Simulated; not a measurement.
# Hg2Ca2, PBE: a self-consistent calculation at fixed positions

Program: an electronic-structure code (development build), plane waves with its own PAW datasets. The cell is a known structure type with other elements put in, then strained and with its atoms displaced. It was generated, and needn't be a real material.

## Input

Lengths are in Å, energies in eV and positions fractional. Keys for the starting density, mixing and convergence are left out.

```yaml
crystal:
  lattice:
    - [0.006397, 4.098881, -0.0217]
    - [4.099759, 0.006397, 0.012993]
    - [2.033731, 2.084952, -6.111768]
  atoms:
    - { symbol: Hg, position: [0.11196, 0.105838, 0.769514] }
    - { symbol: Hg, position: [0.895336, 0.888143, 0.21791] }
    - { symbol: Ca, position: [0.296142, 0.334537, 0.36469] }
    - { symbol: Ca, position: [0.66624, 0.679719, 0.639637] }
kpoints:
  mp_grid: { grid: [5, 5, 3], shift: [0.5, 0.0, 0.5] }
magnetization:
  spin_polarized: false
scf:
  occupations: { method: fermi_dirac }
  lower_state_search: "off"
hamiltonian:
  pseudopotentials: { kind: paw }
  xc: pbe
basis:
  ecutwfc: 420
```

## Result

- Free energy: -31260.0079 eV per cell, -7815.0020 eV per atom (its zero depends on the PAW datasets)
- Energy extrapolated to zero smearing: -31259.9708 eV per cell
- Valence electrons: 60
- k-points at the start of the run: 38
- Spin: not polarised

Electrons near each atom are the smooth valence density's integral over a sphere (radii in Å: Hg 1.40, Ca 1.40). The spheres may overlap, only waves up to 11 Å⁻¹ are summed, and the values aren't ionic charges.

| Atom | Electrons |
|---|---|
| Hg 1 | 18.80 |
| Hg 2 | 18.76 |
| Ca 3 | 8.72 |
| Ca 4 | 8.68 |

Long-wave Fourier components of the smooth valence density, as its integral over the cell times exp(-iG·r), in electrons:

| h k l | d, Å | Re | Im |
|---|---|---|---|
| 0 0 1 | 6.107 | -5.23 | 0.37 |
| 1 0 1 | 3.898 | 16.4 | -0.26 |
| 0 1 0 | 3.894 | 16.8 | 0.72 |
| 0 1 1 | 3.879 | 17.3 | 1.60 |
| 1 0 0 | 3.873 | 17.8 | -1.17 |
| 0 0 2 | 3.054 | -25.7 | -1.86 |
| 1 0 2 | 2.904 | -2.57 | 0.23 |
| 1 1 1 | 2.903 | 34.9 | 1.50 |
| 0 1 -1 | 2.898 | -1.56 | -0.09 |
| 1 -1 0 | 2.894 | 34.7 | 0.73 |
| 0 1 2 | 2.880 | -2.64 | -2.01 |
| 1 0 -1 | 2.873 | -1.74 | 2.12 |
| 1 -1 1 | 2.627 | -2.47 | -0.88 |
| 1 1 2 | 2.625 | -4.25 | -0.13 |

This state isn't known to be the ground state.
